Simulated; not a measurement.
# Ca4C6Li2H2Ga2Na2P4K4, r2SCAN: a self-consistent calculation at fixed positions

Program: an electronic-structure code (development build), plane waves with its own PAW datasets. The cell is a stack of two films. It was generated, and needn't be a real material.

## Input

Lengths are in Å, energies in eV and positions fractional. Keys for the starting density, mixing and convergence are left out.

```yaml
crystal:
  lattice:
    - [6.578477, 0.005614, 0.008548]
    - [0.005704, 6.563213, -0.014279]
    - [0.014999, -0.024657, 11.483667]
  atoms:
    - { symbol: Ca, position: [0.160096, 0.07374, 0.251184] }
    - { symbol: Ca, position: [0.30227, 0.560002, 0.255812] }
    - { symbol: Ca, position: [0.803486, 0.714735, 0.256846] }
    - { symbol: Ca, position: [0.666711, 0.206785, 0.254775] }
    - { symbol: C, position: [0.61393, 0.533259, 0.088361] }
    - { symbol: C, position: [0.83933, 0.04058, 0.084091] }
    - { symbol: C, position: [0.346214, 0.251423, 0.086781] }
    - { symbol: C, position: [0.123362, 0.742923, 0.089265] }
    - { symbol: C, position: [0.978225, 0.891505, 0.082494] }
    - { symbol: C, position: [0.488996, 0.394739, 0.085815] }
    - { symbol: Li, position: [0.992479, 0.388812, 0.083779] }
    - { symbol: Li, position: [0.480626, 0.88336, 0.085576] }
    - { symbol: H, position: [0.985009, 0.388069, 0.253341] }
    - { symbol: H, position: [0.482532, 0.890476, 0.25324] }
    - { symbol: Ga, position: [0.813944, 0.535934, 0.897703] }
    - { symbol: Ga, position: [0.312938, 0.551738, 0.900654] }
    - { symbol: Na, position: [0.308542, 0.034437, 0.904308] }
    - { symbol: Na, position: [0.808905, 0.040967, 0.895724] }
    - { symbol: P, position: [0.060529, 0.240761, 0.41393] }
    - { symbol: P, position: [0.563982, 0.336859, 0.789263] }
    - { symbol: P, position: [0.054924, 0.734093, 0.792526] }
    - { symbol: P, position: [0.55767, 0.838578, 0.41586] }
    - { symbol: K, position: [0.066378, 0.277487, 0.691302] }
    - { symbol: K, position: [0.567893, 0.292037, 0.512634] }
    - { symbol: K, position: [0.056495, 0.786327, 0.515333] }
    - { symbol: K, position: [0.564174, 0.789141, 0.696047] }
kpoints:
  mp_grid: { grid: [3, 3, 2], shift: [0.5, 0.5, 0.0] }
magnetization:
  spin_polarized: false
scf:
  occupations: { method: fermi_dirac }
  lower_state_search: "off"
hamiltonian:
  pseudopotentials: { kind: paw }
  xc: r2scan
basis:
  ecutwfc: 500
```

## Result

- Free energy: -29002.3008 eV per cell, -1115.4731 eV per atom (its zero depends on the PAW datasets)
- Energy extrapolated to zero smearing: -29002.1667 eV per cell
- Valence electrons: 172
- k-points at the start of the run: 10
- Spin: not polarised

Electrons near each atom are the smooth valence density's integral over a sphere (radii in Å: Ca 1.40, C 1.06, Li 1.40, H 0.66, Ga 1.40, Na 1.40, P 1.39, K 1.40). The spheres may overlap, only waves up to 11 Å⁻¹ are summed, and the values aren't ionic charges.

| Atom | Electrons |
|---|---|
| Ca 1 | 8.84 |
| Ca 2 | 8.53 |
| Ca 3 | 8.62 |
| Ca 4 | 8.53 |
| C 5 | 4.30 |
| C 6 | 4.10 |
| C 7 | 4.08 |
| C 8 | 3.98 |
| C 9 | 4.55 |
| C 10 | 4.89 |
| Li 11 | 2.80 |
| Li 12 | 2.73 |
| H 13 | 0.64 |
| H 14 | 0.64 |
| Ga 15 | 11.93 |
| Ga 16 | 11.84 |
| Na 17 | 8.32 |
| Na 18 | 8.48 |
| P 19 | 4.53 |
| P 20 | 4.45 |
| P 21 | 4.49 |
| P 22 | 4.41 |
| K 23 | 7.86 |
| K 24 | 7.87 |
| K 25 | 7.87 |
| K 26 | 7.87 |

Long-wave Fourier components of the smooth valence density, as its integral over the cell times exp(-iG·r), in electrons:

| h k l | d, Å | Re | Im |
|---|---|---|---|
| 0 0 1 | 11.484 | 29.6 | -7.85 |
| 1 0 0 | 6.579 | 0.56 | 0.64 |
| 0 1 0 | 6.563 | -6.77 | 1.73 |
| 0 0 2 | 5.742 | -9.72 | 14.6 |
| 1 0 1 | 5.715 | -1.09 | -0.72 |
| 0 1 -1 | 5.709 | -4.67 | 9.59 |
| 1 0 -1 | 5.702 | 0.26 | -0.94 |
| 0 1 1 | 5.688 | -10.7 | -4.29 |
| 1 1 0 | 4.650 | 8.23 | 6.99 |
| 1 -1 0 | 4.642 | 8.50 | -4.18 |
| 1 0 2 | 4.331 | -1.24 | -0.76 |
| 0 1 -2 | 4.331 | 2.93 | 5.38 |
| 1 0 -2 | 4.320 | 0.61 | -0.88 |
| 0 1 2 | 4.312 | -1.85 | -4.73 |

This state isn't known to be the ground state.
